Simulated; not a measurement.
# Ba2Fe2P2F2, PBE: a self-consistent calculation at fixed positions

Program: an electronic-structure code (development build), plane waves with its own PAW datasets. The cell is a known structure type with other elements put in, at an estimated volume. It was generated, and needn't be a real material.

## Input

Lengths are in Å, energies in eV and positions fractional. Keys for the starting density, mixing and convergence are left out.

```yaml
crystal:
  lattice:
    - [4.177404, 0.0, 0.0]
    - [0.0, 4.177404, 0.0]
    - [0.0, 0.0, 9.499757]
  atoms:
    - { symbol: Ba, position: [0.25, 0.25, 0.33343] }
    - { symbol: Ba, position: [0.75, 0.75, 0.66657] }
    - { symbol: Fe, position: [0.25, 0.75, 0.0] }
    - { symbol: Fe, position: [0.75, 0.25, 0.0] }
    - { symbol: P, position: [0.75, 0.75, 0.1444] }
    - { symbol: P, position: [0.25, 0.25, 0.8556] }
    - { symbol: F, position: [0.25, 0.75, 0.5] }
    - { symbol: F, position: [0.75, 0.25, 0.5] }
kpoints:
  mp_grid: { grid: [4, 4, 2], shift: [0.5, 0.5, 0.5] }
magnetization:
  spin_polarized: false
scf:
  occupations: { method: methfessel_paxton, width: 0.0173 }
  lower_state_search: "off"
hamiltonian:
  pseudopotentials: { kind: paw }
  xc: pbe
basis:
  ecutwfc: 420
```

## Result

- Free energy: -23996.0330 eV per cell, -2999.5041 eV per atom (its zero depends on the PAW datasets)
- Energy extrapolated to zero smearing: -23996.0326 eV per cell
- Valence electrons: 76
- k-points at the start of the run: 3
- Spin: not polarised

Electrons near each atom are the smooth valence density's integral over a sphere (radii in Å: Ba 1.40, Fe 1.40, P 1.39, F 0.96). The spheres may overlap, only waves up to 11 Å⁻¹ are summed, and the values aren't ionic charges.

| Atom | Electrons |
|---|---|
| Ba 1 | 7.38 |
| Ba 2 | 7.38 |
| Fe 3 | 15.45 |
| Fe 4 | 15.45 |
| P 5 | 4.48 |
| P 6 | 4.48 |
| F 7 | 6.72 |
| F 8 | 6.72 |

Long-wave Fourier components of the smooth valence density, as its integral over the cell times exp(-iG·r), in electrons:

| h k l | d, Å | Re | Im |
|---|---|---|---|
| 0 0 1 | 9.500 | 14.0 | 0.00 |
| 0 0 2 | 4.750 | 32.7 | 0.00 |
| 0 1 1 | 3.824 | -4.30 | 0.00 |
| 0 1 -1 | 3.824 | 4.30 | 0.00 |
| 1 0 1 | 3.824 | -4.30 | 0.00 |
| 1 0 -1 | 3.824 | 4.30 | 0.00 |
| 0 0 3 | 3.167 | 15.9 | 0.00 |
| 0 1 2 | 3.137 | 10.2 | 0.00 |
| 0 1 -2 | 3.137 | -10.2 | 0.00 |
| 1 0 2 | 3.137 | 10.2 | 0.00 |
| 1 0 -2 | 3.137 | -10.2 | 0.00 |
| 1 1 0 | 2.954 | 23.5 | 0.00 |
| 1 -1 0 | 2.954 | -23.5 | 0.00 |
| 1 1 1 | 2.821 | 12.5 | 0.00 |

This state isn't known to be the ground state.
